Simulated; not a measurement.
# Ba2Cd2Sb2F2, r2SCAN: a self-consistent calculation at fixed positions

Program: an electronic-structure code (development build), plane waves with its own PAW datasets. The cell is a known structure type with other elements put in, at an estimated volume, with no exact symmetry. It was generated, and needn't be a real material.

## Input

Lengths are in Å, energies in eV and positions fractional. Keys for the starting density, mixing and convergence are left out.

```yaml
crystal:
  lattice:
    - [4.75256884, -0.04856643, -0.13331467]
    - [-0.04856643, 4.56389458, -0.07383628]
    - [-0.28356187, -0.15704942, 10.08642894]
  atoms:
    - { symbol: Ba, position: [0.257482, 0.303849, 0.326144] }
    - { symbol: Ba, position: [0.744044, 0.763401, 0.638001] }
    - { symbol: Cd, position: [0.297367, 0.777092, 0.961796] }
    - { symbol: Cd, position: [0.776295, 0.207291, 0.996595] }
    - { symbol: Sb, position: [0.308172, 0.242078, 0.820058] }
    - { symbol: Sb, position: [0.758562, 0.762868, 0.201275] }
    - { symbol: F, position: [0.250071, 0.731061, 0.491789] }
    - { symbol: F, position: [0.690302, 0.237146, 0.4869] }
kpoints:
  mp_grid: { grid: [4, 4, 2], shift: [0.0, 0.5, 0.0] }
magnetization:
  spin_polarized: false
scf:
  occupations: { method: methfessel_paxton, width: 0.1947 }
  lower_state_search: "off"
hamiltonian:
  pseudopotentials: { kind: paw }
  xc: r2scan
basis:
  ecutwfc: 500
```

## Result

- Free energy: -43092.2192 eV per cell, -5386.5274 eV per atom (its zero depends on the PAW datasets)
- Energy extrapolated to zero smearing: -43092.2192 eV per cell
- Valence electrons: 104
- k-points at the start of the run: 16
- Spin: not polarised

Electrons near each atom are the smooth valence density's integral over a sphere (radii in Å: Ba 1.40, Cd 1.40, Sb 1.40, F 0.96). The spheres may overlap, only waves up to 11 Å⁻¹ are summed, and the values aren't ionic charges.

| Atom | Electrons |
|---|---|
| Ba 1 | 7.35 |
| Ba 2 | 7.30 |
| Cd 3 | 18.77 |
| Cd 4 | 18.69 |
| Sb 5 | 13.28 |
| Sb 6 | 13.14 |
| F 7 | 6.71 |
| F 8 | 6.71 |

Long-wave Fourier components of the smooth valence density, as its integral over the cell times exp(-iG·r), in electrons:

| h k l | d, Å | Re | Im |
|---|---|---|---|
| 0 0 1 | 10.070 | 24.5 | 2.14 |
| 0 0 2 | 5.035 | 22.6 | 11.6 |
| 1 0 0 | 4.746 | -8.69 | 0.79 |
| 0 1 0 | 4.561 | 7.02 | 0.58 |
| 1 0 -1 | 4.390 | -15.8 | 4.43 |
| 0 1 -1 | 4.207 | -0.41 | -4.96 |
| 1 0 1 | 4.202 | 13.9 | -5.71 |
| 0 1 1 | 4.105 | 16.6 | -0.26 |
| 1 0 -2 | 3.556 | -28.5 | 6.61 |
| 0 1 -2 | 3.437 | -9.50 | -1.15 |
| 1 0 2 | 3.360 | 23.9 | -4.07 |
| 0 0 3 | 3.357 | 4.10 | 14.3 |
| 0 1 2 | 3.327 | 20.0 | -1.63 |
| 1 -1 0 | 3.326 | -12.3 | 4.84 |

This state isn't known to be the ground state.
